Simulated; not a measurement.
# Zr2Cr4, r2SCAN: a self-consistent calculation at fixed positions

Program: an electronic-structure code (development build), plane waves with its own PAW datasets. The cell matches entry 1524738 of the Crystallography Open Database, at 0.989 times its volume per atom.

## Input

Lengths are in Å, energies in eV and positions fractional. Keys for the starting density, mixing and convergence are left out.

```yaml
crystal:
  lattice:
    - [0.0, 3.593689, 3.593689]
    - [3.593689, 0.0, 3.593689]
    - [3.593689, 3.593689, 0.0]
  atoms:
    - { symbol: Zr, position: [0.0, 0.0, 0.0] }
    - { symbol: Zr, position: [0.25, 0.25, 0.25] }
    - { symbol: Cr, position: [0.625, 0.625, 0.625] }
    - { symbol: Cr, position: [0.125, 0.625, 0.625] }
    - { symbol: Cr, position: [0.625, 0.625, 0.125] }
    - { symbol: Cr, position: [0.625, 0.125, 0.625] }
kpoints:
  mp_grid: { grid: [4, 4, 4], shift: [0.0, 0.0, 0.0] }
magnetization:
  spin_polarized: false
scf:
  occupations: { method: fermi_dirac }
  lower_state_search: "off"
hamiltonian:
  pseudopotentials: { kind: paw }
  xc: r2scan
basis:
  ecutwfc: 500
```

## Result

- Free energy: -21919.8862 eV per cell, -3653.3144 eV per atom (its zero depends on the PAW datasets)
- Energy extrapolated to zero smearing: -21919.8387 eV per cell
- Valence electrons: 80
- k-points at the start of the run: 8
- Spin: not polarised

Electrons near each atom are the smooth valence density's integral over a sphere (radii in Å: Zr 1.40, Cr 1.40). The spheres may overlap, only waves up to 11 Å⁻¹ are summed, and the values aren't ionic charges.

| Atom | Electrons |
|---|---|
| Zr 1 | 10.09 |
| Zr 2 | 10.09 |
| Cr 3 | 13.68 |
| Cr 4 | 13.68 |
| Cr 5 | 13.68 |
| Cr 6 | 13.68 |

Long-wave Fourier components of the smooth valence density, as its integral over the cell times exp(-iG·r), in electrons:

| h k l | d, Å | Re | Im |
|---|---|---|---|
| 1 1 1 | 4.150 | -7.78 | -7.78 |
| 0 0 1 | 4.150 | -7.78 | 7.78 |
| 0 1 0 | 4.150 | -7.78 | 7.78 |
| 1 0 0 | 4.150 | -7.78 | 7.78 |
| 0 1 -1 | 2.541 | 9.43 | 0.00 |
| 1 0 -1 | 2.541 | 9.43 | 0.00 |
| 1 1 2 | 2.541 | 9.43 | 0.00 |
| 1 2 1 | 2.541 | 9.43 | 0.00 |
| 1 -1 0 | 2.541 | 9.43 | 0.00 |
| 2 1 1 | 2.541 | 9.43 | 0.00 |
| 0 1 2 | 2.167 | 13.7 | 13.7 |
| 0 2 1 | 2.167 | 13.7 | 13.7 |
| 1 0 2 | 2.167 | 13.7 | 13.7 |
| 1 2 2 | 2.167 | 13.7 | -13.7 |

This state isn't known to be the ground state.
